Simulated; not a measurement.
# S3Nb2Na2, r2SCAN with spin-orbit coupling: a self-consistent calculation at fixed positions

Program: an electronic-structure code (development build), plane waves with its own PAW datasets. The cell is a crystal's, with a point defect. It was generated, and needn't be a real material.

## Input

Lengths are in Å, energies in eV and positions fractional. Keys for the starting density, mixing and convergence are left out.

```yaml
crystal:
  lattice:
    - [1.713596, 2.829051, 0.035324]
    - [-1.698964, 2.820604, 0.099808]
    - [-0.278165, 0.336552, 14.314141]
  atoms:
    - { symbol: S, position: [0.291265, 0.356772, 0.141597] }
    - { symbol: S, position: [0.35956, 0.361712, 0.363111] }
    - { symbol: S, position: [0.6732, 0.697418, 0.862513] }
    - { symbol: Nb, position: [0.997659, 0.03778, 0.246868], spin: 1, spin_axis: [-0.01942, 0.0235, 0.99954] }
    - { symbol: Nb, position: [0.00848, 0.081523, 0.758626], spin: -1, spin_axis: [-0.01942, 0.0235, 0.99954] }
    - { symbol: Na, position: [0.972731, 0.026208, 0.997907] }
    - { symbol: Na, position: [0.996326, 0.024, 0.510135] }
kpoints:
  mp_grid: { grid: [6, 6, 2], shift: [0.0, 0.0, 0.5] }
magnetization:
  noncollinear: true
  spin_orbit: true
scf:
  occupations: { method: fermi_dirac }
hamiltonian:
  pseudopotentials: { kind: paw_fr }
  xc: r2scan
total_charge: -2
basis:
  ecutwfc: 500
```

## Result

- Free energy: -14796.5862 eV per cell, -2113.7980 eV per atom (its zero depends on the PAW datasets)
- Energy extrapolated to zero smearing: -14796.5187 eV per cell
- Valence electrons: 64
- k-points at the start of the run: 72
- Spin: spinor wavefunctions
- Total spin moment of the cell: about (0.0, 0.0, 0.0) μB

Electrons near each atom are the smooth valence density's integral over a sphere (radii in Å: S 1.32, Nb 1.40, Na 1.40). The spheres may overlap, only waves up to 11 Å⁻¹ are summed, and the values aren't ionic charges. The spin moments are the program's own, under a smooth weight round each atom that overlaps its neighbours', so an atom can show some of a neighbour's spin and they needn't add up to the total.

| Atom | Electrons | Spin moment (x, y, z), μB |
|---|---|---|
| S 1 | 5.82 | 0.00, 0.00, 0.00 |
| S 2 | 5.64 | 0.00, 0.00, 0.00 |
| S 3 | 5.79 | 0.00, 0.00, 0.00 |
| Nb 4 | 11.76 | 0.00, 0.00, 0.00 |
| Nb 5 | 11.47 | 0.00, 0.00, -0.02 |
| Na 6 | 8.52 | 0.00, 0.00, 0.00 |
| Na 7 | 8.40 | 0.00, 0.00, 0.00 |

Long-wave Fourier components of the smooth valence density, as its integral over the cell times exp(-iG·r), in electrons:

| h k l | d, Å | Re | Im |
|---|---|---|---|
| 0 0 1 | 14.294 | 4.55 | -3.78 |
| 0 0 2 | 7.147 | -8.97 | 5.12 |
| 0 0 3 | 4.765 | -5.90 | -0.14 |
| 0 0 4 | 3.574 | 20.1 | -3.12 |
| 1 0 0 | 2.928 | 22.7 | -1.17 |
| 0 1 0 | 2.911 | 20.9 | -8.29 |
| 0 1 1 | 2.885 | -3.03 | 2.78 |
| 1 0 -1 | 2.873 | 4.93 | 0.97 |
| 1 0 1 | 2.863 | -4.12 | 3.30 |
| 0 0 5 | 2.859 | 2.18 | 4.55 |
| 1 1 0 | 2.822 | 20.8 | -2.97 |
| 0 1 -1 | 2.821 | 2.97 | -0.28 |
| 1 1 1 | 2.794 | 5.27 | -1.04 |
| 0 1 2 | 2.752 | 0.02 | 1.70 |

This state isn't known to be the ground state.
